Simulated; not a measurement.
# Ir4SiGa3, a composed functional: a self-consistent calculation at fixed positions

Program: an electronic-structure code (development build), plane waves with its own PAW datasets. The cell is a crystal's, with a point defect. It was generated, and needn't be a real material.

## Input

Lengths are in Å, energies in eV and positions fractional. Keys for the starting density, mixing and convergence are left out.

```yaml
crystal:
  lattice:
    - [2.790439, 0.135406, -2.865586]
    - [0.118009, 5.929566, -0.152803]
    - [2.86107, -0.017397, 2.936217]
  atoms:
    - { symbol: Ir, position: [0.899744, 0.246991, 0.519626] }
    - { symbol: Ir, position: [0.965349, 0.757714, 0.440553] }
    - { symbol: Ir, position: [0.389355, 0.251089, 0.08529] }
    - { symbol: Ir, position: [0.556244, 0.76051, 0.964256] }
    - { symbol: Si, position: [0.998889, 0.963226, 0.99611] }
    - { symbol: Ga, position: [0.013756, 0.569407, 0.00049] }
    - { symbol: Ga, position: [0.509077, 0.96102, 0.512665] }
    - { symbol: Ga, position: [0.463051, 0.493971, 0.449927] }
kpoints:
  mp_grid: { grid: [5, 3, 5], shift: [0.5, 0.0, 0.5] }
magnetization:
  spin_polarized: false
scf:
  occupations: { method: fermi_dirac, width: 0.0243 }
  lower_state_search: "off"
hamiltonian:
  pseudopotentials: { kind: paw }
  xc:
    exchange: { pbe: { weight: 1.0, kappa: 1.005, mu: 0.1451 } }
    correlation: { pbe: { weight: 1.0, beta: 0.0705 } }
basis:
  ecutwfc: 420
```

## Result

- Free energy: -59137.7865 eV per cell, -7392.2233 eV per atom (its zero depends on the PAW datasets)
- Energy extrapolated to zero smearing: -59137.7839 eV per cell
- Valence electrons: 111
- k-points at the start of the run: 38
- Spin: not polarised

Electrons near each atom are the smooth valence density's integral over a sphere (radii in Å: Ir 1.40, Si 1.40, Ga 1.40). The spheres may overlap, only waves up to 11 Å⁻¹ are summed, and the values aren't ionic charges.

| Atom | Electrons |
|---|---|
| Ir 1 | 16.34 |
| Ir 2 | 17.19 |
| Ir 3 | 16.57 |
| Ir 4 | 17.15 |
| Si 5 | 4.71 |
| Ga 6 | 13.97 |
| Ga 7 | 13.60 |
| Ga 8 | 13.55 |

Long-wave Fourier components of the smooth valence density, as its integral over the cell times exp(-iG·r), in electrons:

| h k l | d, Å | Re | Im |
|---|---|---|---|
| 0 1 0 | 5.920 | -6.22 | 7.83 |
| 0 0 1 | 4.098 | -9.02 | -9.16 |
| 1 0 0 | 3.992 | -7.19 | 3.77 |
| 1 1 0 | 3.416 | -14.0 | 6.56 |
| 0 1 -1 | 3.381 | -4.58 | 0.57 |
| 0 1 1 | 3.358 | -10.6 | 8.21 |
| 1 -1 0 | 3.213 | -0.68 | 1.61 |
| 0 2 0 | 2.960 | -15.7 | 0.62 |
| 1 0 -1 | 2.897 | -0.08 | -10.2 |
| 1 0 1 | 2.823 | -8.78 | -7.55 |
| 1 1 -1 | 2.658 | -28.6 | 0.54 |
| 1 1 1 | 2.591 | -8.01 | 0.64 |
| 1 -1 -1 | 2.550 | 11.2 | 2.93 |
| 1 -1 1 | 2.508 | -5.92 | -10.4 |

This state isn't known to be the ground state.
